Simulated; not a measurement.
# Sb3Ti2Cu, r2SCAN: a self-consistent calculation at fixed positions

Program: an electronic-structure code (development build), plane waves with its own PAW datasets. The cell is disordered. It was generated, and needn't be a real material.

## Input

Lengths are in Å, energies in eV and positions fractional. Keys for the starting density, mixing and convergence are left out.

```yaml
crystal:
  lattice:
    - [4.835844, 0.484048, -0.144636]
    - [0.153256, 6.110682, 0.379346]
    - [-0.051101, 0.024064, 4.869058]
  atoms:
    - { symbol: Sb, position: [0.907129, 0.337409, 0.113496] }
    - { symbol: Sb, position: [0.862774, 0.782325, 0.251029] }
    - { symbol: Ti, position: [0.599411, 0.470277, 0.585979] }
    - { symbol: Ti, position: [0.436948, 0.102014, 0.987296] }
    - { symbol: Sb, position: [0.099158, 0.659273, 0.778996] }
    - { symbol: Cu, position: [0.990923, 0.088365, 0.600687] }
kpoints:
  mp_grid: { grid: [4, 3, 4], shift: [0.5, 0.0, 0.0] }
magnetization:
  spin_polarized: false
scf:
  occupations: { method: fermi_dirac }
  lower_state_search: "off"
hamiltonian:
  pseudopotentials: { kind: paw }
  xc: r2scan
basis:
  ecutwfc: 500
```

## Result

- Free energy: -31134.3333 eV per cell, -5189.0556 eV per atom (its zero depends on the PAW datasets)
- Energy extrapolated to zero smearing: -31134.2264 eV per cell
- Valence electrons: 88
- k-points at the start of the run: 24
- Spin: not polarised

Electrons near each atom are the smooth valence density's integral over a sphere (radii in Å: Sb 1.40, Ti 1.40, Cu 1.40). The spheres may overlap, only waves up to 11 Å⁻¹ are summed, and the values aren't ionic charges.

| Atom | Electrons |
|---|---|
| Sb 1 | 13.30 |
| Sb 2 | 13.31 |
| Ti 3 | 10.66 |
| Ti 4 | 10.51 |
| Sb 5 | 13.33 |
| Cu 6 | 18.45 |

Long-wave Fourier components of the smooth valence density, as its integral over the cell times exp(-iG·r), in electrons:

| h k l | d, Å | Re | Im |
|---|---|---|---|
| 0 1 0 | 6.062 | 2.07 | -5.04 |
| 0 0 1 | 4.853 | -1.34 | 7.85 |
| 1 0 0 | 4.820 | 27.7 | 11.6 |
| 1 1 0 | 4.027 | 8.00 | -0.74 |
| 0 1 1 | 3.929 | -0.20 | -2.25 |
| 0 1 -1 | 3.662 | -4.36 | -2.23 |
| 1 -1 0 | 3.562 | 4.55 | -8.36 |
| 1 0 -1 | 3.506 | -20.9 | -5.98 |
| 1 0 1 | 3.340 | 7.19 | -3.42 |
| 1 1 1 | 3.110 | -25.1 | 21.6 |
| 1 1 -1 | 3.088 | -20.8 | -11.5 |
| 0 2 0 | 3.031 | -0.83 | -14.1 |
| 1 -1 -1 | 2.985 | -24.7 | -4.81 |
| 1 -1 1 | 2.770 | -24.0 | -6.79 |

This state isn't known to be the ground state.
